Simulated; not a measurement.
# Ba2O6NaOs, r2SCAN with spin-orbit coupling: a self-consistent calculation at fixed positions

Program: an electronic-structure code (development build), plane waves with its own PAW datasets. The cell is strained, with displaced atoms. It was generated, and needn't be a real material.

## Input

Lengths are in Å, energies in eV and positions fractional. Keys for the starting density, mixing and convergence are left out.

```yaml
crystal:
  lattice:
    - [0.05364, 4.060493, 4.110346]
    - [4.092831, -0.103514, 4.267501]
    - [4.059172, 4.183989, -0.069856]
  atoms:
    - { symbol: Ba, position: [0.286559, 0.232559, 0.248836] }
    - { symbol: Ba, position: [0.736474, 0.736611, 0.752241] }
    - { symbol: O, position: [0.793362, 0.241075, 0.229913] }
    - { symbol: O, position: [0.238088, 0.769051, 0.208674] }
    - { symbol: O, position: [0.198775, 0.766314, 0.745919] }
    - { symbol: O, position: [0.802543, 0.237682, 0.732736] }
    - { symbol: O, position: [0.218188, 0.212331, 0.797777] }
    - { symbol: O, position: [0.744175, 0.802935, 0.252086] }
    - { symbol: Na, position: [0.524921, 0.510851, 0.459102] }
    - { symbol: Os, position: [0.980747, 0.97206, 0.002354] }
kpoints:
  mp_grid: { grid: [4, 4, 4], shift: [0.0, 0.5, 0.5] }
magnetization:
  noncollinear: true
  spin_orbit: true
scf:
  occupations: { method: fermi_dirac }
hamiltonian:
  pseudopotentials: { kind: paw_fr }
  xc: r2scan
basis:
  ecutwfc: 500
```

## Result

- Free energy: -28179.5138 eV per cell, -2817.9514 eV per atom (its zero depends on the PAW datasets)
- Energy extrapolated to zero smearing: -28179.4410 eV per cell
- Valence electrons: 81
- k-points at the start of the run: 32
- Spin: spinor wavefunctions, with every site's spin moment under 0.01 μB

Electrons near each atom are the smooth valence density's integral over a sphere (radii in Å: Ba 1.40, O 0.95, Na 1.40, Os 1.40). The spheres may overlap, only waves up to 11 Å⁻¹ are summed, and the values aren't ionic charges.

| Atom | Electrons |
|---|---|
| Ba 1 | 7.37 |
| Ba 2 | 7.36 |
| O 3 | 5.65 |
| O 4 | 5.69 |
| O 5 | 5.71 |
| O 6 | 5.68 |
| O 7 | 5.64 |
| O 8 | 5.85 |
| Na 9 | 8.78 |
| Os 10 | 15.93 |

Long-wave Fourier components of the smooth valence density, as the integral over the cell of the density times exp(-iG·r), in electrons:

| h k l | d, Å | Re | Im |
|---|---|---|---|
| 0 1 0 | 4.898 | 9.50 | 2.27 |
| 0 0 1 | 4.845 | 7.75 | -2.16 |
| 1 1 1 | 4.744 | 8.02 | 2.61 |
| 1 0 0 | 4.662 | 8.60 | 2.61 |
| 1 1 0 | 4.218 | 18.3 | -0.87 |
| 1 0 1 | 4.169 | 18.5 | 2.79 |
| 0 1 1 | 4.048 | 17.7 | 1.24 |
| 0 1 -1 | 3.049 | 14.2 | 0.27 |
| 1 2 1 | 2.953 | 13.1 | 5.05 |
| 1 1 2 | 2.913 | 12.4 | -1.09 |
| 1 -1 0 | 2.896 | 13.1 | -0.19 |
| 1 0 -1 | 2.890 | 12.4 | -6.55 |
| 2 1 1 | 2.888 | 11.6 | 3.48 |
| 1 2 0 | 2.584 | -4.74 | 5.31 |

A later search on this cell and these settings reached a state 4.2 meV per atom lower, so the state above isn't the ground state.
